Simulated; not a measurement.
# OSCH2, r2SCAN: a self-consistent calculation at fixed positions

Program: an electronic-structure code (development build), plane waves with its own PAW datasets. The system is an isolated atom, molecule or cluster in a periodic box.

## Input

Lengths are in Å, energies in eV and positions fractional. Keys for the starting density, mixing and convergence are left out.

```yaml
crystal:
  lattice:
    - [10.575025, 0.0, 0.0]
    - [0.0, 8.513033, 0.0]
    - [0.0, 0.0, 10.202201]
  atoms:
    - { symbol: O, position: [0.583711985, 0.553351992, 0.62150613], spin: 0.6 }
    - { symbol: S, position: [0.428576841, 0.543590532, 0.590099704], spin: 0.6 }
    - { symbol: C, position: [0.443614138, 0.525803325, 0.414325336], spin: -1.0 }
    - { symbol: H, position: [0.630800861, 0.474194221, 0.565690885], spin: 0.6 }
    - { symbol: H, position: [0.369199139, 0.446648008, 0.37849387], spin: 0.6 }
kpoints:
  mp_grid: { grid: [1, 1, 1], shift: [0.0, 0.0, 0.0] }
magnetization:
  spin_polarized: true
scf:
  occupations: { method: fermi_dirac }
  lower_state_search: "off"
hamiltonian:
  pseudopotentials: { kind: paw }
  xc: r2scan
basis:
  ecutwfc: 500
```

## Result

- Free energy: -1753.0888 eV per cell, -350.6178 eV per atom (its zero depends on the PAW datasets)
- Valence electrons: 18
- Spin: collinear
- Total spin moment of the cell: about 0.0 μB

Electrons near each atom are the smooth valence density's integral over a sphere (radii in Å: O 0.95, S 1.32, C 1.06, H 0.66). The spheres may overlap, only waves up to 11 Å⁻¹ are summed, and the values aren't ionic charges. The spin moments are the program's own, from other spheres that don't overlap.

| Atom | Electrons | Spin moment, μB |
|---|---|---|
| O 1 | 5.86 | 0.00 |
| S 2 | 5.78 | 0.04 |
| C 3 | 3.71 | -0.02 |
| H 4 | 0.93 | 0.00 |
| H 5 | 0.86 | 0.01 |

Long-wave Fourier components of the smooth valence density, as its integral over the cell times exp(-iG·r), in electrons:

| h k l | d, Å | Re | Im |
|---|---|---|---|
| 1 0 0 | 10.575 | -15.0 | -0.74 |
| 0 0 1 | 10.202 | -13.6 | 4.74 |
| 0 1 0 | 8.513 | -16.0 | 3.66 |
| 1 0 1 | 7.342 | 9.29 | -3.11 |
| 1 0 -1 | 7.342 | 13.5 | 4.71 |
| 1 1 0 | 6.631 | 13.1 | -2.58 |
| 1 -1 0 | 6.631 | 13.8 | 3.73 |
| 0 1 1 | 6.536 | 10.3 | -6.88 |
| 0 1 -1 | 6.536 | 14.0 | 1.41 |
| 1 1 1 | 5.560 | -6.54 | 4.82 |
| 1 1 -1 | 5.560 | -13.5 | -1.39 |
| 1 -1 1 | 5.560 | -9.86 | 0.73 |
| 1 -1 -1 | 5.560 | -10.9 | -6.74 |
| 2 0 0 | 5.287 | 8.03 | 0.87 |

This state isn't known to be the ground state.
